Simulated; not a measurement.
# Ce4Rh12B4, PBE: a self-consistent calculation at fixed positions

Program: an electronic-structure code (development build), plane waves with its own PAW datasets. The cell is disordered. It was generated, and needn't be a real material.

## Input

Lengths are in Å, energies in eV and positions fractional. Keys for the starting density, mixing and convergence are left out.

```yaml
crystal:
  lattice:
    - [6.124746, 0.692856, 0.985013]
    - [0.078073, 8.146824, 1.287366]
    - [-1.065362, -0.474211, 6.3407]
  atoms:
    - { symbol: Ce, position: [0.500854, 0.967854, 0.96248] }
    - { symbol: Ce, position: [0.976199, 0.531514, 0.631553] }
    - { symbol: Ce, position: [0.074438, 0.394876, 0.186931] }
    - { symbol: Ce, position: [0.452004, 0.611882, 0.526484] }
    - { symbol: Rh, position: [0.186763, 0.905092, 0.668037] }
    - { symbol: Rh, position: [0.379987, 0.383797, 0.863937] }
    - { symbol: Rh, position: [0.689954, 0.547654, 0.969675] }
    - { symbol: Rh, position: [0.752239, 0.226281, 0.874915] }
    - { symbol: Rh, position: [0.823904, 0.246945, 0.494802] }
    - { symbol: Rh, position: [0.120338, 0.819428, 0.228608] }
    - { symbol: Rh, position: [0.201011, 0.205964, 0.643888] }
    - { symbol: Rh, position: [0.916981, 0.792184, 0.89954] }
    - { symbol: Rh, position: [0.26897, 0.06921, 0.317251] }
    - { symbol: Rh, position: [0.669444, 0.01112, 0.363718] }
    - { symbol: Rh, position: [0.306164, 0.676998, 0.94162] }
    - { symbol: Rh, position: [0.759373, 0.726031, 0.250684] }
    - { symbol: B, position: [0.923319, 0.829065, 0.500613] }
    - { symbol: B, position: [0.546312, 0.28883, 0.154148] }
    - { symbol: B, position: [0.445944, 0.317718, 0.448318] }
    - { symbol: B, position: [0.677611, 0.817539, 0.648593] }
kpoints:
  mp_grid: { grid: [3, 3, 3], shift: [0.5, 0.0, 0.5] }
magnetization:
  spin_polarized: false
scf:
  occupations: { method: fermi_dirac }
  lower_state_search: "off"
hamiltonian:
  pseudopotentials: { kind: paw }
  xc: pbe
basis:
  ecutwfc: 420
```

## Result

- Free energy: -103759.3686 eV per cell, -5187.9684 eV per atom (its zero depends on the PAW datasets)
- Energy extrapolated to zero smearing: -103758.9680 eV per cell
- Valence electrons: 264
- k-points at the start of the run: 14
- Spin: not polarised

Electrons near each atom are the smooth valence density's integral over a sphere (radii in Å: Ce 1.40, Rh 1.40, B 1.15). The spheres may overlap, only waves up to 11 Å⁻¹ are summed, and the values aren't ionic charges.

| Atom | Electrons |
|---|---|
| Ce 1 | 9.54 |
| Ce 2 | 9.64 |
| Ce 3 | 9.46 |
| Ce 4 | 9.56 |
| Rh 5 | 16.53 |
| Rh 6 | 16.65 |
| Rh 7 | 16.48 |
| Rh 8 | 16.25 |
| Rh 9 | 16.40 |
| Rh 10 | 16.52 |
| Rh 11 | 16.54 |
| Rh 12 | 16.66 |
| Rh 13 | 16.42 |
| Rh 14 | 16.45 |
| Rh 15 | 16.63 |
| Rh 16 | 16.64 |
| B 17 | 3.14 |
| B 18 | 2.58 |
| B 19 | 2.62 |
| B 20 | 2.83 |

Long-wave Fourier components of the smooth valence density, as its integral over the cell times exp(-iG·r), in electrons:

| h k l | d, Å | Re | Im |
|---|---|---|---|
| 0 1 0 | 8.135 | 9.37 | 12.2 |
| 0 0 1 | 6.424 | 7.94 | 9.85 |
| 1 0 0 | 6.175 | 7.15 | -1.95 |
| 1 1 0 | 5.303 | 7.54 | 0.44 |
| 0 1 1 | 5.257 | -11.7 | 5.42 |
| 0 1 -1 | 4.851 | -44.1 | 44.7 |
| 1 -1 0 | 4.607 | 4.46 | -22.9 |
| 1 0 -1 | 4.513 | -27.7 | 8.78 |
| 1 0 1 | 4.394 | -1.03 | 5.35 |
| 1 1 1 | 4.153 | 7.62 | 40.8 |
| 0 2 0 | 4.068 | -28.2 | 2.59 |
| 1 1 -1 | 4.030 | 9.99 | -5.69 |
| 1 -1 -1 | 3.868 | 5.20 | -13.7 |
| 1 2 0 | 3.649 | -16.3 | 6.23 |

This state isn't known to be the ground state.
